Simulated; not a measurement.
# C3H6, r2SCAN50: a self-consistent calculation at fixed positions

Program: an electronic-structure code (development build), plane waves with its own PAW datasets. The system is an isolated atom, molecule or cluster in a periodic box.

## Input

Lengths are in Å, energies in eV and positions fractional. Keys for the starting density, mixing and convergence are left out.

```yaml
crystal:
  lattice:
    - [11.797385, 0.0, 0.0]
    - [0.0, 11.797385, 0.0]
    - [0.0, 0.0, 11.797385]
  atoms:
    - { symbol: C, position: [0.5, 0.5, 0.5], spin: 0.3333 }
    - { symbol: C, position: [0.601024012, 0.5, 0.570083441], spin: 0.3333 }
    - { symbol: H, position: [0.576361787, 0.5, 0.659124484] }
    - { symbol: H, position: [0.650932809, 0.424467369, 0.551631705] }
    - { symbol: H, position: [0.650932809, 0.575532631, 0.551631705] }
    - { symbol: C, position: [0.398975988, 0.5, 0.570083441], spin: 0.3333 }
    - { symbol: H, position: [0.423638213, 0.5, 0.659124484] }
    - { symbol: H, position: [0.349067191, 0.575532631, 0.551631705] }
    - { symbol: H, position: [0.349067191, 0.424467369, 0.551631705] }
kpoints:
  mp_grid: { grid: [1, 1, 1], shift: [0, 0, 0] }
magnetization:
  spin_polarized: true
scf:
  occupations: { method: fermi_dirac }
hamiltonian:
  pseudopotentials: { kind: paw }
  xc: r2scan50
basis:
  ecutwfc: 500
total_charge: 1
```

## Result

- Free energy: -841.3066 eV per cell, -93.4785 eV per atom (its zero depends on the PAW datasets)
- Valence electrons: 17
- k-points at the start of the run: 1
- Spin: collinear
- Total spin moment of the cell: about 1.0 μB

Electrons near each atom are the smooth valence density's integral over a sphere (radii in Å: C 1.06, H 0.66). The spheres may overlap, only waves up to 11 Å⁻¹ are summed, and the values aren't ionic charges. The spin moments are the program's own, from other spheres that don't overlap.

| Atom | Electrons | Spin moment, μB |
|---|---|---|
| C 1 | 3.84 | 0.37 |
| C 2 | 4.75 | 0.01 |
| H 3 | 0.87 | 0.02 |
| H 4 | 0.83 | 0.00 |
| H 5 | 0.83 | 0.00 |
| C 6 | 4.75 | 0.01 |
| H 7 | 0.87 | 0.02 |
| H 8 | 0.83 | 0.00 |
| H 9 | 0.83 | 0.00 |

Long-wave Fourier components of the smooth valence density, as its integral over the cell times exp(-iG·r), in electrons:

| h k l | d, Å | Re | Im |
|---|---|---|---|
| 0 0 1 | 11.797 | -14.8 | 5.89 |
| 0 1 0 | 11.797 | -16.1 | 0.00 |
| 1 0 0 | 11.797 | -13.4 | 0.00 |
| 0 1 1 | 8.342 | 14.0 | -5.60 |
| 0 1 -1 | 8.342 | 14.0 | 5.60 |
| 1 0 1 | 8.342 | 11.6 | -4.50 |
| 1 0 -1 | 8.342 | 11.6 | 4.50 |
| 1 1 0 | 8.342 | 12.7 | 0.00 |
| 1 -1 0 | 8.342 | 12.7 | 0.00 |
| 1 1 1 | 6.811 | -11.0 | 4.30 |
| 1 1 -1 | 6.811 | -11.0 | -4.30 |
| 1 -1 1 | 6.811 | -11.0 | 4.30 |
| 1 -1 -1 | 6.811 | -11.0 | -4.30 |
| 0 0 2 | 5.899 | 9.48 | -8.90 |

This state isn't known to be the ground state.
